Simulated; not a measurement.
# AgMgAs, PBE: a self-consistent calculation at fixed positions

Program: an electronic-structure code (development build), plane waves with its own PAW datasets. The cell is a slab in vacuum. It was generated, and needn't be a real material.

## Input

Lengths are in Å, energies in eV and positions fractional. Keys for the starting density, mixing and convergence are left out.

```yaml
crystal:
  lattice:
    - [4.628446, 0.0, 0.0]
    - [1.926391, -3.794117, 0.0]
    - [0.0, 0.0, 14.28273]
  atoms:
    - { symbol: Ag, position: [0.308649, 0.268144, 0.029659] }
    - { symbol: Mg, position: [0.200002, 0.278751, 0.203637] }
    - { symbol: As, position: [0.596347, 0.586686, 0.100671] }
kpoints:
  mp_grid: { grid: [4, 5, 1], shift: [0.0, 0.0, 0.0] }
magnetization:
  spin_polarized: false
scf:
  occupations: { method: methfessel_paxton, width: 0.1118 }
  lower_state_search: "off"
hamiltonian:
  pseudopotentials: { kind: paw }
  xc: pbe
basis:
  ecutwfc: 420
```

## Result

- Free energy: -14368.9561 eV per cell, -4789.6520 eV per atom (its zero depends on the PAW datasets)
- Energy extrapolated to zero smearing: -14368.9566 eV per cell
- Valence electrons: 44
- k-points at the start of the run: 11
- Spin: not polarised

Electrons near each atom are the smooth valence density's integral over a sphere (radii in Å: Ag 1.40, Mg 1.40, As 1.40). The spheres may overlap, only waves up to 11 Å⁻¹ are summed, and the values aren't ionic charges.

| Atom | Electrons |
|---|---|
| Ag 1 | 18.02 |
| Mg 2 | 8.74 |
| As 3 | 13.89 |

Long-wave Fourier components of the smooth valence density, as its integral over the cell times exp(-iG·r), in electrons:

| h k l | d, Å | Re | Im |
|---|---|---|---|
| 0 0 1 | 14.283 | 33.0 | -21.5 |
| 0 0 2 | 7.141 | 12.9 | -24.8 |
| 0 0 3 | 4.761 | 2.91 | -15.2 |
| 1 0 0 | 4.127 | -12.8 | -14.7 |
| 1 0 1 | 3.965 | -18.0 | -5.92 |
| 1 0 -1 | 3.965 | -6.58 | -14.8 |
| 0 1 0 | 3.794 | -12.9 | -15.9 |
| 1 1 0 | 3.770 | -15.6 | -4.78 |
| 0 1 1 | 3.667 | -16.1 | -4.02 |
| 0 1 -1 | 3.667 | -3.47 | -18.7 |
| 1 1 1 | 3.645 | -16.7 | 4.71 |
| 1 1 -1 | 3.645 | -4.99 | -8.85 |
| 1 0 2 | 3.573 | -12.2 | 4.90 |
| 1 0 -2 | 3.573 | -6.54 | -13.7 |

This state isn't known to be the ground state.
